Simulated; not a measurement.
# Co2H6O6, LDA: a self-consistent calculation at fixed positions

Program: an electronic-structure code (development build), plane waves with its own PAW datasets. The cell is a known structure type with other elements put in, then strained and with its atoms displaced. It was generated, and needn't be a real material. It carries a charge of -1 e.

## Input

Lengths are in Å, energies in eV and positions fractional. Keys for the starting density, mixing and convergence are left out.

```yaml
crystal:
  lattice:
    - [5.86212, -0.079358, -0.027767]
    - [-2.999786, 5.075752, -0.013192]
    - [-0.015801, -0.017791, 3.32563]
  atoms:
    - { symbol: Co, position: [0.333718, 0.655872, 0.248989] }
    - { symbol: Co, position: [0.653692, 0.326481, 0.755658] }
    - { symbol: H, position: [0.304289, 0.150538, 0.257346] }
    - { symbol: H, position: [0.118052, 0.269444, 0.746231] }
    - { symbol: H, position: [0.854791, 0.141402, 0.226317] }
    - { symbol: H, position: [0.716394, 0.846853, 0.750544] }
    - { symbol: H, position: [0.857181, 0.721709, 0.252973] }
    - { symbol: H, position: [0.145296, 0.856451, 0.756263] }
    - { symbol: O, position: [0.387281, 0.297409, 0.250152] }
    - { symbol: O, position: [0.089386, 0.406534, 0.7428] }
    - { symbol: O, position: [0.682104, 0.080835, 0.248279] }
    - { symbol: O, position: [0.59483, 0.672011, 0.749142] }
    - { symbol: O, position: [0.919786, 0.610243, 0.244633] }
    - { symbol: O, position: [0.319286, 0.916757, 0.750769] }
kpoints:
  mp_grid: { grid: [4, 4, 5], shift: [0.0, 0.0, 0.5] }
magnetization:
  spin_polarized: false
scf:
  occupations: { method: gaussian, width: 0.1316 }
  lower_state_search: "off"
hamiltonian:
  pseudopotentials: { kind: paw }
  xc: lda
total_charge: -1
basis:
  ecutwfc: 420
```

## Result

- Free energy: -13530.8637 eV per cell, -966.4903 eV per atom (its zero depends on the PAW datasets)
- Energy extrapolated to zero smearing: -13530.7981 eV per cell
- Valence electrons: 77
- k-points at the start of the run: 42
- Spin: not polarised

Electrons near each atom are the smooth valence density's integral over a sphere (radii in Å: Co 1.39, H 0.66, O 0.95). The spheres may overlap, only waves up to 11 Å⁻¹ are summed, and the values aren't ionic charges.

| Atom | Electrons |
|---|---|
| Co 1 | 16.37 |
| Co 2 | 16.35 |
| H 3 | 1.89 |
| H 4 | 1.24 |
| H 5 | 1.31 |
| H 6 | 1.27 |
| H 7 | 1.25 |
| H 8 | 1.30 |
| O 9 | 6.02 |
| O 10 | 5.83 |
| O 11 | 5.86 |
| O 12 | 5.85 |
| O 13 | 5.83 |
| O 14 | 5.85 |

Long-wave Fourier components of the smooth valence density, as the integral over the cell of the density times exp(-iG·r), in electrons:

| h k l | d, Å | Re | Im |
|---|---|---|---|
| 1 -1 0 | 5.126 | -15.8 | -0.22 |
| 0 1 0 | 5.035 | -17.2 | -0.73 |
| 1 0 0 | 5.006 | -18.4 | -1.28 |
| 0 0 1 | 3.325 | 0.60 | -0.09 |
| 1 -2 0 | 2.947 | 13.9 | -1.94 |
| 2 -1 0 | 2.930 | 14.3 | 0.68 |
| 1 1 0 | 2.879 | 13.3 | 2.69 |
| 1 -1 -1 | 2.793 | -14.0 | -0.09 |
| 0 1 -1 | 2.789 | -13.1 | -0.29 |
| 1 0 -1 | 2.788 | 12.6 | 1.64 |
| 1 -1 1 | 2.786 | 13.4 | -1.01 |
| 0 1 1 | 2.761 | 12.9 | -0.04 |
| 1 0 1 | 2.753 | -13.1 | -0.57 |
| 2 -2 0 | 2.563 | -14.0 | -0.26 |

This state isn't known to be the ground state. Spin polarisation was switched off, and a magnetic state may lie much lower.
